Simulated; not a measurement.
# In, PBE: a self-consistent calculation at fixed positions

Program: an electronic-structure code (development build), plane waves with its own PAW datasets. The system is an isolated atom, molecule or cluster in a periodic box.

## Input

Lengths are in Å, energies in eV and positions fractional. Keys for the starting density, mixing and convergence are left out.

```yaml
crystal:
  lattice:
    - [5.8915, 0.0, 0.0]
    - [0.0, 9.55741, 0.0]
    - [0.0, 0.0, 6.341978]
  atoms:
    - { symbol: In, position: [0.956926, 0.060181, 0.367833] }
kpoints:
  mp_grid: { grid: [1, 1, 1], shift: [0.0, 0.0, 0.0] }
magnetization:
  spin_polarized: false
scf:
  occupations: { method: fermi_dirac }
  lower_state_search: "off"
hamiltonian:
  pseudopotentials: { kind: paw }
  xc: pbe
basis:
  ecutwfc: 420
```

## Result

- Free energy: -5595.6486 eV per cell, -5595.6486 eV per atom (its zero depends on the PAW datasets)
- Energy extrapolated to zero smearing: -5595.5583 eV per cell
- Valence electrons: 13
- k-points at the start of the run: 1
- Spin: not polarised

Electrons near each atom are the smooth valence density's integral over a sphere (radii in Å: In 1.40). The spheres may overlap, only waves up to 11 Å⁻¹ are summed, and the values aren't ionic charges.

| Atom | Electrons |
|---|---|
| In 1 | 11.21 |

Long-wave Fourier components of the smooth valence density, as its integral over the cell times exp(-iG·r), in electrons:

| h k l | d, Å | Re | Im |
|---|---|---|---|
| 0 1 0 | 9.557 | 11.1 | -4.40 |
| 0 0 1 | 6.342 | -7.57 | -8.29 |
| 1 0 0 | 5.891 | 10.6 | 2.94 |
| 0 1 1 | 5.284 | -9.44 | -4.59 |
| 0 1 -1 | 5.284 | -3.72 | 9.81 |
| 1 1 0 | 5.015 | 10.2 | -1.11 |
| 1 -1 0 | 5.015 | 8.21 | 6.22 |
| 0 2 0 | 4.779 | 7.08 | -6.68 |
| 1 0 1 | 4.316 | -4.41 | -8.68 |
| 1 0 -1 | 4.316 | -8.25 | 5.17 |
| 1 1 1 | 3.934 | -6.90 | -6.09 |
| 1 1 -1 | 3.934 | -5.44 | 7.42 |
| 1 -1 1 | 3.934 | -0.84 | -9.16 |
| 1 -1 -1 | 3.934 | -9.05 | 1.66 |

This state isn't known to be the ground state.
